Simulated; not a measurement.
# Ni2Te2, LDA: a self-consistent calculation at fixed positions

Program: an electronic-structure code (development build), plane waves with its own PAW datasets. The cell is a known structure type with other elements put in, at an estimated volume. It was generated, and needn't be a real material.

## Input

Lengths are in Å, energies in eV and positions fractional. Keys for the starting density, mixing and convergence are left out.

```yaml
crystal:
  lattice:
    - [5.69367696, 2.84683848, 2.84683848]
    - [2.84683848, 5.69367696, 2.84683848]
    - [2.84683848, 2.84683848, 5.69367696]
  atoms:
    - { symbol: Ni, position: [0.0, 0.0, 0.0], spin: 2.0 }
    - { symbol: Ni, position: [0.5, 0.5, 0.5], spin: -2.0 }
    - { symbol: Te, position: [0.25, 0.25, 0.25] }
    - { symbol: Te, position: [0.75, 0.75, 0.75] }
kpoints:
  mp_grid: { grid: [5, 5, 5], shift: [0.0, 0.0, 0.0] }
magnetization:
  spin_polarized: true
scf:
  occupations: { method: gaussian, width: 0.0218 }
hamiltonian:
  pseudopotentials: { kind: paw }
  xc: lda
basis:
  ecutwfc: 420
```

## Result

- Free energy: -25199.8429 eV per cell, -6299.9607 eV per atom (its zero depends on the PAW datasets)
- Energy extrapolated to zero smearing: -25199.8424 eV per cell
- Valence electrons: 68
- k-points at the start of the run: 19
- Spin: collinear, with every site's spin moment under 0.01 μB

Electrons near each atom are the smooth valence density's integral over a sphere (radii in Å: Ni 1.38, Te 1.40). The spheres may overlap, only waves up to 11 Å⁻¹ are summed, and the values aren't ionic charges.

| Atom | Electrons |
|---|---|
| Ni 1 | 17.26 |
| Ni 2 | 17.26 |
| Te 3 | 13.89 |
| Te 4 | 13.89 |

Long-wave Fourier components of the smooth valence density, as the integral over the cell of the density times exp(-iG·r), in electrons:

| h k l | d, Å | Re | Im |
|---|---|---|---|
| 0 1 1 | 3.287 | 8.18 | 0.00 |
| 1 0 1 | 3.287 | 8.18 | 0.00 |
| 1 1 0 | 3.287 | 8.18 | 0.00 |
| 2 2 2 | 3.287 | 8.20 | 0.00 |
| 1 1 2 | 2.847 | 44.2 | 0.00 |
| 1 2 1 | 2.847 | 44.2 | 0.00 |
| 2 1 1 | 2.847 | 44.2 | 0.00 |
| 1 0 -1 | 2.013 | 33.2 | 0.00 |
| 1 -1 0 | 2.013 | 33.2 | 0.00 |
| 2 3 3 | 2.013 | 33.2 | 0.00 |
| 0 1 -1 | 2.013 | 33.2 | 0.00 |
| 3 2 3 | 2.013 | 33.2 | 0.00 |
| 3 3 2 | 2.013 | 33.2 | 0.00 |
| 1 2 3 | 1.717 | 8.68 | 0.00 |

This state isn't known to be the ground state.
